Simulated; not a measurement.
# Lu2Mg2F8, r2SCAN: a self-consistent calculation at fixed positions

Program: an electronic-structure code (development build), plane waves with its own PAW datasets. The cell is a known structure type with other elements put in, at an estimated volume. It was generated, and needn't be a real material.

## Input

Lengths are in Å, energies in eV and positions fractional. Keys for the starting density, mixing and convergence are left out.

```yaml
crystal:
  lattice:
    - [3.830686, 0.0, 0.0]
    - [1.915343, -7.048385, 0.0]
    - [0.0, 0.0, -5.485753]
  atoms:
    - { symbol: Lu, position: [0.34183, 0.31634, 0.95382] }
    - { symbol: Lu, position: [0.65817, 0.68366, 0.45382] }
    - { symbol: Mg, position: [0.9165, 0.167, 0.4052] }
    - { symbol: Mg, position: [0.0835, 0.833, 0.9052] }
    - { symbol: F, position: [0.8398, 0.3204, 0.687] }
    - { symbol: F, position: [0.1602, 0.6796, 0.187] }
    - { symbol: F, position: [0.0327, 0.9346, 0.5709] }
    - { symbol: F, position: [0.9673, 0.0654, 0.0709] }
    - { symbol: F, position: [0.7999, 0.4002, 0.2131] }
    - { symbol: F, position: [0.2001, 0.5998, 0.7131] }
    - { symbol: F, position: [0.4157, 0.1686, 0.387] }
    - { symbol: F, position: [0.5843, 0.8314, 0.887] }
kpoints:
  mp_grid: { grid: [5, 3, 4], shift: [0.5, 0.0, 0.0] }
magnetization:
  spin_polarized: false
scf:
  occupations: { method: fermi_dirac, width: 0.0241 }
  lower_state_search: "off"
hamiltonian:
  pseudopotentials: { kind: paw }
  xc: r2scan
basis:
  ecutwfc: 500
```

## Result

- Free energy: -39835.8408 eV per cell, -3319.6534 eV per atom (its zero depends on the PAW datasets)
- Energy extrapolated to zero smearing: -39835.8326 eV per cell
- Valence electrons: 126
- k-points at the start of the run: 24
- Spin: not polarised

Electrons near each atom are the smooth valence density's integral over a sphere (radii in Å: Lu 1.40, Mg 1.40, F 0.96). The spheres may overlap, only waves up to 11 Å⁻¹ are summed, and the values aren't ionic charges.

| Atom | Electrons |
|---|---|
| Lu 1 | 22.66 |
| Lu 2 | 22.66 |
| Mg 3 | 10.54 |
| Mg 4 | 10.54 |
| F 5 | 6.78 |
| F 6 | 6.78 |
| F 7 | 6.81 |
| F 8 | 6.81 |
| F 9 | 6.78 |
| F 10 | 6.78 |
| F 11 | 6.79 |
| F 12 | 6.79 |

Long-wave Fourier components of the smooth valence density, as its integral over the cell times exp(-iG·r), in electrons:

| h k l | d, Å | Re | Im |
|---|---|---|---|
| 0 1 0 | 7.048 | -6.96 | 0.00 |
| 0 1 1 | 4.329 | -3.25 | -17.1 |
| 0 1 -1 | 4.329 | 3.25 | -17.1 |
| 1 0 0 | 3.697 | 3.93 | 0.00 |
| 1 1 0 | 3.697 | 3.93 | 0.00 |
| 0 2 0 | 3.524 | -34.4 | 0.00 |
| 1 0 1 | 3.066 | 11.2 | -28.8 |
| 1 0 -1 | 3.066 | -11.2 | -28.8 |
| 1 1 1 | 3.066 | -11.2 | 28.8 |
| 1 1 -1 | 3.066 | 11.2 | 28.8 |
| 1 2 0 | 2.969 | 23.1 | 0.00 |
| 1 -1 0 | 2.969 | 23.1 | 0.00 |
| 0 2 1 | 2.965 | -21.1 | 33.2 |
| 0 2 -1 | 2.965 | 21.1 | 33.2 |

This state isn't known to be the ground state.
